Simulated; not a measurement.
# Ba2BiDyO6, PBE: a self-consistent calculation at fixed positions

Program: an electronic-structure code (development build), plane waves with its own PAW datasets. The cell is strained, with displaced atoms. It was generated, and needn't be a real material.

## Input

Lengths are in Å, energies in eV and positions fractional. Keys for the starting density, mixing and convergence are left out.

```yaml
crystal:
  lattice:
    - [-0.031043, 4.370152, 4.373392]
    - [4.362433, -0.012822, 4.355171]
    - [4.381283, 4.37078, -0.031671]
  atoms:
    - { symbol: Ba, position: [0.253148, 0.248188, 0.256162] }
    - { symbol: Ba, position: [0.746989, 0.752866, 0.743472] }
    - { symbol: Bi, position: [0.992533, 0.000219, 0.997505] }
    - { symbol: Dy, position: [0.501439, 0.502125, 0.504953] }
    - { symbol: O, position: [0.757617, 0.253438, 0.233891] }
    - { symbol: O, position: [0.237684, 0.767169, 0.242474] }
    - { symbol: O, position: [0.237221, 0.766718, 0.756322] }
    - { symbol: O, position: [0.760215, 0.252212, 0.751404] }
    - { symbol: O, position: [0.249676, 0.230339, 0.759092] }
    - { symbol: O, position: [0.758667, 0.756737, 0.243829] }
kpoints:
  mp_grid: { grid: [4, 4, 4], shift: [0.5, 0.5, 0.0] }
magnetization:
  spin_polarized: false
scf:
  occupations: { method: fermi_dirac }
  lower_state_search: "off"
hamiltonian:
  pseudopotentials: { kind: paw }
  xc: pbe
basis:
  ecutwfc: 420
```

## Result

- Free energy: -38310.0492 eV per cell, -3831.0049 eV per atom (its zero depends on the PAW datasets)
- Energy extrapolated to zero smearing: -38309.6412 eV per cell
- Valence electrons: 91
- k-points at the start of the run: 32
- Spin: not polarised

Electrons near each atom are the smooth valence density's integral over a sphere (radii in Å: Ba 1.40, Bi 1.40, Dy 1.40, O 0.95). The spheres may overlap, only waves up to 11 Å⁻¹ are summed, and the values aren't ionic charges.

| Atom | Electrons |
|---|---|
| Ba 1 | 7.31 |
| Ba 2 | 7.31 |
| Bi 3 | 13.14 |
| Dy 4 | 18.03 |
| O 5 | 5.62 |
| O 6 | 5.61 |
| O 7 | 5.65 |
| O 8 | 5.66 |
| O 9 | 5.62 |
| O 10 | 5.65 |

Long-wave Fourier components of the smooth valence density, as its integral over the cell times exp(-iG·r), in electrons:

| h k l | d, Å | Re | Im |
|---|---|---|---|
| 0 0 1 | 5.079 | -3.92 | 0.70 |
| 1 0 0 | 5.078 | -3.49 | 0.66 |
| 0 1 0 | 5.050 | -2.94 | 0.17 |
| 1 1 1 | 5.030 | -2.65 | 1.48 |
| 0 1 1 | 4.387 | 25.4 | -0.28 |
| 1 1 0 | 4.380 | 25.4 | -1.08 |
| 1 0 1 | 4.377 | 25.4 | -0.13 |
| 1 0 -1 | 3.117 | 19.1 | 0.71 |
| 1 -1 0 | 3.103 | 19.0 | -1.52 |
| 0 1 -1 | 3.101 | 19.0 | -0.52 |
| 1 1 2 | 3.094 | 18.8 | -0.52 |
| 2 1 1 | 3.091 | 18.8 | 0.50 |
| 1 2 1 | 3.082 | 18.8 | -1.00 |
| 1 -1 -1 | 2.654 | -5.50 | -0.19 |

This state isn't known to be the ground state.
